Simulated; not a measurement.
# Fe2Y4S8, r2SCAN: a self-consistent calculation at fixed positions

Program: an electronic-structure code (development build), plane waves with its own PAW datasets. The cell is a known structure type with other elements put in, then strained and with its atoms displaced. It was generated, and needn't be a real material.

## Input

Lengths are in Å, energies in eV and positions fractional. Keys for the starting density, mixing and convergence are left out.

```yaml
crystal:
  lattice:
    - [-0.058475, 5.262165, 5.355114]
    - [5.23751, -0.150678, 5.447317]
    - [5.243215, 5.360072, -0.156382]
  atoms:
    - { symbol: Fe, position: [0.961764, 0.006072, 0.016001] }
    - { symbol: Fe, position: [0.188009, 0.253722, 0.285658] }
    - { symbol: "Y", position: [0.641966, 0.6036, 0.604974] }
    - { symbol: "Y", position: [0.133832, 0.611243, 0.637075] }
    - { symbol: "Y", position: [0.617722, 0.652728, 0.142446] }
    - { symbol: "Y", position: [0.619236, 0.101408, 0.630285] }
    - { symbol: S, position: [0.366569, 0.370252, 0.379914] }
    - { symbol: S, position: [0.362885, 0.880601, 0.856099] }
    - { symbol: S, position: [0.38034, 0.370555, 0.87076] }
    - { symbol: S, position: [0.849987, 0.426092, 0.876494] }
    - { symbol: S, position: [0.886866, 0.391142, 0.398565] }
    - { symbol: S, position: [0.882793, 0.869785, 0.850382] }
    - { symbol: S, position: [0.377686, 0.884935, 0.375789] }
    - { symbol: S, position: [0.869271, 0.89542, 0.384107] }
kpoints:
  mp_grid: { grid: [3, 3, 3], shift: [0.0, 0.0, 0.0] }
magnetization:
  spin_polarized: false
scf:
  occupations: { method: fermi_dirac, width: 0.0333 }
  lower_state_search: "off"
hamiltonian:
  pseudopotentials: { kind: paw }
  xc: r2scan
basis:
  ecutwfc: 500
```

## Result

- Free energy: -31672.9877 eV per cell, -2262.3563 eV per atom (its zero depends on the PAW datasets)
- Energy extrapolated to zero smearing: -31672.9709 eV per cell
- Valence electrons: 124
- k-points at the start of the run: 14
- Spin: not polarised

Electrons near each atom are the smooth valence density's integral over a sphere (radii in Å: Fe 1.40, Y 1.40, S 1.32). The spheres may overlap, only waves up to 11 Å⁻¹ are summed, and the values aren't ionic charges.

| Atom | Electrons |
|---|---|
| Fe 1 | 15.21 |
| Fe 2 | 15.91 |
| Y 3 | 9.19 |
| Y 4 | 9.01 |
| Y 5 | 8.93 |
| Y 6 | 9.04 |
| S 7 | 5.41 |
| S 8 | 5.37 |
| S 9 | 5.42 |
| S 10 | 5.50 |
| S 11 | 6.07 |
| S 12 | 5.57 |
| S 13 | 5.52 |
| S 14 | 5.53 |

Long-wave Fourier components of the smooth valence density, as its integral over the cell times exp(-iG·r), in electrons:

| h k l | d, Å | Re | Im |
|---|---|---|---|
| 0 0 1 | 6.303 | -3.93 | -1.95 |
| 0 1 0 | 6.296 | 1.93 | -1.24 |
| 1 0 0 | 6.159 | 6.93 | 2.03 |
| 1 1 1 | 6.069 | -0.90 | 5.71 |
| 1 1 0 | 5.475 | -3.69 | -2.16 |
| 1 0 1 | 5.382 | 0.36 | -0.40 |
| 0 1 1 | 5.269 | 1.27 | 1.47 |
| 0 1 -1 | 3.929 | 25.4 | 4.86 |
| 1 0 -1 | 3.820 | 22.2 | 9.23 |
| 1 -1 0 | 3.785 | 23.8 | 7.83 |
| 1 2 1 | 3.773 | 25.0 | -4.44 |
| 2 1 1 | 3.753 | 22.8 | 9.92 |
| 1 1 2 | 3.746 | 25.3 | -2.91 |
| 1 1 -1 | 3.335 | 28.3 | -13.1 |

This state isn't known to be the ground state.
